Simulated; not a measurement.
# WN2, a composed functional: a self-consistent calculation at fixed positions

Program: an electronic-structure code (development build), plane waves with its own PAW datasets. The cell matches entry 1542030 of the Crystallography Open Database, at 0.987 times its volume per atom.

## Input

Lengths are in Å, energies in eV and positions fractional. Keys for the starting density, mixing and convergence are left out.

```yaml
crystal:
  lattice:
    - [1.43845899, 0.83049355, 5.44192429]
    - [-1.43845899, 0.83049355, 5.44192429]
    - [0.0, -1.6609871, 5.44192429]
  atoms:
    - { symbol: W, position: [0.0, 0.0, 0.0] }
    - { symbol: "N", position: [0.177, 0.177, 0.177] }
    - { symbol: "N", position: [0.823, 0.823, 0.823] }
kpoints:
  mp_grid: { grid: [7, 7, 7], shift: [0.0, 0.0, 0.0] }
magnetization:
  spin_polarized: false
scf:
  occupations: { method: gaussian, width: 0.0362 }
  lower_state_search: "off"
hamiltonian:
  pseudopotentials: { kind: paw }
  xc: { exchange: rpbe, correlation: pbe }
basis:
  ecutwfc: 420
```

## Result

- Free energy: -11160.2738 eV per cell, -3720.0913 eV per atom (its zero depends on the PAW datasets)
- Energy extrapolated to zero smearing: -11160.2726 eV per cell
- Valence electrons: 24
- k-points at the start of the run: 44
- Spin: not polarised

Electrons near each atom are the smooth valence density's integral over a sphere (radii in Å: W 1.40, N 1.02). The spheres may overlap, only waves up to 11 Å⁻¹ are summed, and the values aren't ionic charges.

| Atom | Electrons |
|---|---|
| W 1 | 12.11 |
| N 2 | 4.64 |
| N 3 | 4.64 |

Long-wave Fourier components of the smooth valence density, as its integral over the cell times exp(-iG·r), in electrons:

| h k l | d, Å | Re | Im |
|---|---|---|---|
| 1 1 1 | 5.442 | 2.78 | 0.00 |
| 2 2 2 | 2.721 | 12.0 | 0.00 |
| 1 0 0 | 2.463 | 7.76 | 0.00 |
| 0 1 0 | 2.463 | 7.76 | 0.00 |
| 0 0 1 | 2.463 | 7.76 | 0.00 |
| 0 1 1 | 2.383 | 2.01 | 0.00 |
| 1 0 1 | 2.383 | 2.01 | 0.00 |
| 1 1 0 | 2.383 | 2.01 | 0.00 |
| 2 1 1 | 2.127 | 3.26 | 0.00 |
| 1 1 2 | 2.127 | 3.26 | 0.00 |
| 1 2 1 | 2.127 | 3.26 | 0.00 |
| 2 1 2 | 1.981 | 6.80 | 0.00 |
| 1 2 2 | 1.981 | 6.80 | 0.00 |
| 2 2 1 | 1.981 | 6.80 | 0.00 |

This state isn't known to be the ground state.
